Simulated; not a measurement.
# C4B4Nd2, r2SCAN: a self-consistent calculation at fixed positions

Program: an electronic-structure code (development build), plane waves with its own PAW datasets. The cell is strained, with displaced atoms. It was generated, and needn't be a real material.

## Input

Lengths are in Å, energies in eV and positions fractional. Keys for the starting density, mixing and convergence are left out.

```yaml
crystal:
  lattice:
    - [5.391077, 0.082809, 0.019734]
    - [0.082809, 5.403886, -0.034303]
    - [0.013809, -0.024004, 3.751965]
  atoms:
    - { symbol: C, position: [0.161972, 0.681257, 0.487174] }
    - { symbol: C, position: [0.360408, 0.170575, 0.45042] }
    - { symbol: C, position: [0.850451, 0.313979, 0.517134] }
    - { symbol: C, position: [0.637066, 0.819433, 0.439925] }
    - { symbol: B, position: [0.364522, 0.877053, 0.44288] }
    - { symbol: B, position: [0.124303, 0.377989, 0.531706] }
    - { symbol: B, position: [0.618557, 0.152665, 0.429382] }
    - { symbol: B, position: [0.852879, 0.644447, 0.523162] }
    - { symbol: Nd, position: [0.982357, 0.999641, 0.014975] }
    - { symbol: Nd, position: [0.507053, 0.516524, 0.034557] }
kpoints:
  mp_grid: { grid: [4, 4, 5], shift: [0.5, 0.0, 0.0] }
magnetization:
  spin_polarized: false
scf:
  occupations: { method: fermi_dirac, width: 0.0962 }
  lower_state_search: standard
hamiltonian:
  pseudopotentials: { kind: paw }
  xc: r2scan
basis:
  ecutwfc: 500
```

## Result

- Free energy: -16320.9202 eV per cell, -1632.0920 eV per atom (its zero depends on the PAW datasets)
- Energy extrapolated to zero smearing: -16320.6453 eV per cell
- Valence electrons: 56
- k-points at the start of the run: 40
- Spin: not polarised

Electrons near each atom are the smooth valence density's integral over a sphere (radii in Å: C 1.06, B 1.15, Nd 1.40). The spheres may overlap, only waves up to 11 Å⁻¹ are summed, and the values aren't ionic charges.

| Atom | Electrons |
|---|---|
| C 1 | 4.18 |
| C 2 | 4.40 |
| C 3 | 4.23 |
| C 4 | 4.37 |
| B 5 | 4.00 |
| B 6 | 3.55 |
| B 7 | 3.92 |
| B 8 | 3.52 |
| Nd 9 | 11.63 |
| Nd 10 | 11.71 |

Long-wave Fourier components of the smooth valence density, as its integral over the cell times exp(-iG·r), in electrons:

| h k l | d, Å | Re | Im |
|---|---|---|---|
| 0 1 0 | 5.402 | 0.28 | 1.12 |
| 1 0 0 | 5.389 | -0.89 | 1.52 |
| 1 1 0 | 3.875 | 11.1 | -0.62 |
| 1 -1 0 | 3.758 | 10.1 | 1.19 |
| 0 0 1 | 3.752 | -1.70 | -5.36 |
| 0 1 -1 | 3.100 | -0.44 | 1.73 |
| 1 0 1 | 3.090 | 0.32 | 4.36 |
| 1 0 -1 | 3.068 | 0.46 | -1.90 |
| 0 1 1 | 3.063 | 0.80 | -0.37 |
| 0 2 0 | 2.701 | 4.87 | -1.32 |
| 1 1 -1 | 2.700 | 14.5 | 0.86 |
| 2 0 0 | 2.695 | 8.28 | 0.84 |
| 1 1 1 | 2.690 | 14.9 | -0.68 |
| 1 -1 1 | 2.674 | 15.3 | -0.36 |

This state isn't known to be the ground state.
